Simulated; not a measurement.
# Zn2Fe4O8, PBE +U: a self-consistent calculation at fixed positions

Program: an electronic-structure code (development build), plane waves with its own PAW datasets. The cell matches entry 9006893 of the Crystallography Open Database, at 1.017 times its volume per atom.

## Input

Lengths are in Å, energies in eV and positions fractional. Keys for the starting density, mixing and convergence are left out.

```yaml
crystal:
  lattice:
    - [0.0, 4.24424813, 4.24424813]
    - [4.24424813, 0.0, 4.24424813]
    - [4.24424813, 4.24424813, 0.0]
  atoms:
    - { symbol: Zn, position: [0.125, 0.125, 0.125] }
    - { symbol: Zn, position: [0.875, 0.875, 0.875] }
    - { symbol: Fe, position: [0.5, 0.5, 0.5], spin: 4.0 }
    - { symbol: Fe, position: [0.0, 0.5, 0.5], spin: -4.0 }
    - { symbol: Fe, position: [0.5, 0.5, 0.0], spin: 4.0 }
    - { symbol: Fe, position: [0.5, 0.0, 0.5], spin: -4.0 }
    - { symbol: O, position: [0.2605, 0.2605, 0.2605] }
    - { symbol: O, position: [0.2815, 0.7395, 0.7395] }
    - { symbol: O, position: [0.2605, 0.2605, 0.7185] }
    - { symbol: O, position: [0.7395, 0.2815, 0.7395] }
    - { symbol: O, position: [0.7185, 0.2605, 0.2605] }
    - { symbol: O, position: [0.7395, 0.7395, 0.7395] }
    - { symbol: O, position: [0.2605, 0.7185, 0.2605] }
    - { symbol: O, position: [0.7395, 0.7395, 0.2815] }
kpoints:
  mp_grid: { grid: [4, 4, 4], shift: [0.0, 0.0, 0.0] }
magnetization:
  spin_polarized: true
scf:
  occupations: { method: fermi_dirac }
hamiltonian:
  pseudopotentials: { kind: paw }
  xc: pbe
  hubbard:
    projectors: all-electron-ortho-atomic
    sites: [{ species: Fe, l: d, u_eff: 6.75 }]
basis:
  ecutwfc: 420
```

## Result

- Free energy: -29087.7193 eV per cell, -2077.6942 eV per atom (its zero depends on the PAW datasets)
- Energy extrapolated to zero smearing: -29087.7193 eV per cell
- Valence electrons: 136
- k-points at the start of the run: 18
- Spin: collinear
- Total spin moment of the cell: about 0.0 μB

Electrons near each atom are the smooth valence density's integral over a sphere (radii in Å: Zn 1.40, Fe 1.40, O 0.95). The spheres may overlap, only waves up to 11 Å⁻¹ are summed, and the values aren't ionic charges. The spin moments are the program's own, from other spheres that don't overlap.

| Atom | Electrons | Spin moment, μB |
|---|---|---|
| Zn 1 | 11.68 | 0.00 |
| Zn 2 | 11.68 | 0.00 |
| Fe 3 | 15.68 | 4.01 |
| Fe 4 | 15.68 | -4.01 |
| Fe 5 | 15.68 | 4.01 |
| Fe 6 | 15.68 | -4.01 |
| O 7 | 5.74 | -0.09 |
| O 8 | 5.74 | 0.09 |
| O 9 | 5.74 | -0.09 |
| O 10 | 5.74 | 0.09 |
| O 11 | 5.74 | 0.09 |
| O 12 | 5.74 | -0.09 |
| O 13 | 5.74 | 0.09 |
| O 14 | 5.74 | -0.09 |

Long-wave Fourier components of the smooth valence density, as its integral over the cell times exp(-iG·r), in electrons:

| h k l | d, Å | Re | Im |
|---|---|---|---|
| 0 0 1 | 4.901 | -17.0 | 0.00 |
| 0 1 0 | 4.901 | -17.0 | 0.00 |
| 1 0 0 | 4.901 | -17.0 | 0.00 |
| 1 1 1 | 4.901 | 17.0 | 0.00 |
| 0 1 -1 | 3.001 | 17.4 | 0.00 |
| 1 0 -1 | 3.001 | 17.4 | 0.00 |
| 1 1 2 | 3.001 | -17.4 | 0.00 |
| 1 2 1 | 3.001 | -17.4 | 0.00 |
| 1 -1 0 | 3.001 | 17.4 | 0.00 |
| 2 1 1 | 3.001 | -17.4 | 0.00 |
| 0 1 2 | 2.559 | -30.0 | 0.00 |
| 0 2 1 | 2.559 | -30.0 | 0.00 |
| 1 0 2 | 2.559 | -30.0 | 0.00 |
| 1 1 -1 | 2.559 | 30.0 | 0.00 |

This state isn't known to be the ground state.
